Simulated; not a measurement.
# Be4Cu4, PBE: a self-consistent calculation at fixed positions

Program: an electronic-structure code (development build), plane waves with its own PAW datasets. The cell is strained, with displaced atoms. It was generated, and needn't be a real material.

## Input

Lengths are in Å, energies in eV and positions fractional. Keys for the starting density, mixing and convergence are left out.

```yaml
crystal:
  lattice:
    - [2.699684, 0.028246, -2.627103]
    - [0.000184, 5.350597, -0.056308]
    - [2.697292, -0.028062, 2.624711]
  atoms:
    - { symbol: Be, position: [0.00908, 0.004709, 0.006483] }
    - { symbol: Be, position: [0.026991, 0.487434, 0.977954] }
    - { symbol: Be, position: [0.49877, 0.007011, 0.517597] }
    - { symbol: Be, position: [0.478627, 0.488621, 0.480704] }
    - { symbol: Cu, position: [0.996953, 0.226007, 0.541617] }
    - { symbol: Cu, position: [0.994142, 0.745585, 0.45846] }
    - { symbol: Cu, position: [0.486781, 0.26562, 0.005] }
    - { symbol: Cu, position: [0.461623, 0.717824, 0.957507] }
kpoints:
  mp_grid: { grid: [5, 4, 5], shift: [0.5, 0.0, 0.5] }
magnetization:
  spin_polarized: false
scf:
  occupations: { method: fermi_dirac }
  lower_state_search: "off"
hamiltonian:
  pseudopotentials: { kind: paw }
  xc: pbe
basis:
  ecutwfc: 420
```

## Result

- Free energy: -26871.8812 eV per cell, -3358.9852 eV per atom (its zero depends on the PAW datasets)
- Energy extrapolated to zero smearing: -26871.8601 eV per cell
- Valence electrons: 84
- k-points at the start of the run: 51
- Spin: not polarised

Electrons near each atom are the smooth valence density's integral over a sphere (radii in Å: Be 1.31, Cu 1.40). The spheres may overlap, only waves up to 11 Å⁻¹ are summed, and the values aren't ionic charges.

| Atom | Electrons |
|---|---|
| Be 1 | 2.31 |
| Be 2 | 2.55 |
| Be 3 | 2.25 |
| Be 4 | 2.40 |
| Cu 5 | 19.13 |
| Cu 6 | 19.01 |
| Cu 7 | 19.17 |
| Cu 8 | 19.06 |

Long-wave Fourier components of the smooth valence density, as the integral over the cell of the density times exp(-iG·r), in electrons:

| h k l | d, Å | Re | Im |
|---|---|---|---|
| 0 1 0 | 5.350 | -3.06 | -0.39 |
| 1 0 0 | 3.765 | 0.50 | -4.62 |
| 0 0 1 | 3.762 | 0.52 | 3.80 |
| 1 1 0 | 3.101 | 8.13 | 1.80 |
| 0 1 -1 | 3.099 | -9.40 | -0.88 |
| 1 -1 0 | 3.057 | 4.18 | 0.27 |
| 0 1 1 | 3.055 | -2.74 | -0.91 |
| 1 0 1 | 2.699 | -50.7 | -8.21 |
| 0 2 0 | 2.675 | -51.2 | -7.54 |
| 1 0 -1 | 2.626 | -51.8 | -2.06 |
| 1 1 1 | 2.409 | 14.4 | 3.55 |
| 1 -1 1 | 2.409 | -10.4 | 0.01 |
| 1 1 -1 | 2.377 | -5.87 | -0.68 |
| 1 -1 -1 | 2.337 | 10.4 | -0.16 |

This state isn't known to be the ground state.
